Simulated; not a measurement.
# Ca2Bi, a composed functional: a self-consistent calculation at fixed positions

Program: an electronic-structure code (development build), plane waves with its own PAW datasets. The cell is a known structure type with other elements put in, then strained and with its atoms displaced. It was generated, and needn't be a real material.

## Input

Lengths are in Å, energies in eV and positions fractional. Keys for the starting density, mixing and convergence are left out.

```yaml
crystal:
  lattice:
    - [1.961989, 3.395217, 1.0e-06]
    - [-1.96243, 3.395472, 0.000685]
    - [-1.963476, 1.132596, 6.83813]
  atoms:
    - { symbol: Ca, position: [0.186272, 0.57042, 0.731156] }
    - { symbol: Ca, position: [0.831489, 0.510788, 0.189775] }
    - { symbol: Bi, position: [0.900909, 0.109172, 0.923063] }
kpoints:
  mp_grid: { grid: [5, 6, 3], shift: [0.0, 0.0, 0.0] }
magnetization:
  spin_polarized: false
scf:
  occupations: { method: fermi_dirac }
  lower_state_search: "off"
hamiltonian:
  pseudopotentials: { kind: paw }
  xc: { exchange: pbe, correlation: lyp }
basis:
  ecutwfc: 420
```

## Result

- Free energy: -16014.7964 eV per cell, -5338.2655 eV per atom (its zero depends on the PAW datasets)
- Energy extrapolated to zero smearing: -16014.7647 eV per cell
- Valence electrons: 35
- k-points at the start of the run: 46
- Spin: not polarised

Electrons near each atom are the smooth valence density's integral over a sphere (radii in Å: Ca 1.40, Bi 1.40). The spheres may overlap, only waves up to 11 Å⁻¹ are summed, and the values aren't ionic charges.

| Atom | Electrons |
|---|---|
| Ca 1 | 8.91 |
| Ca 2 | 8.63 |
| Bi 3 | 13.48 |

Long-wave Fourier components of the smooth valence density, as its integral over the cell times exp(-iG·r), in electrons:

| h k l | d, Å | Re | Im |
|---|---|---|---|
| 0 0 1 | 6.838 | 13.9 | 6.73 |
| 0 0 2 | 3.419 | -5.36 | 1.81 |
| 0 1 1 | 3.353 | 4.96 | -1.82 |
| 1 0 0 | 3.352 | 12.7 | 4.96 |
| 1 1 0 | 3.350 | 5.87 | 0.48 |
| 1 0 -1 | 3.225 | -0.93 | 4.16 |
| 0 1 0 | 3.225 | -4.73 | -2.47 |
| 1 1 1 | 3.224 | -3.98 | 4.24 |
| 0 1 2 | 2.833 | 16.5 | 4.38 |
| 1 0 1 | 2.832 | 13.3 | 8.65 |
| 1 1 -1 | 2.831 | 14.7 | -9.10 |
| 1 0 -2 | 2.617 | 0.64 | 1.23 |
| 0 1 -1 | 2.616 | 3.08 | -6.35 |
| 1 1 2 | 2.616 | 4.17 | 5.20 |

This state isn't known to be the ground state.
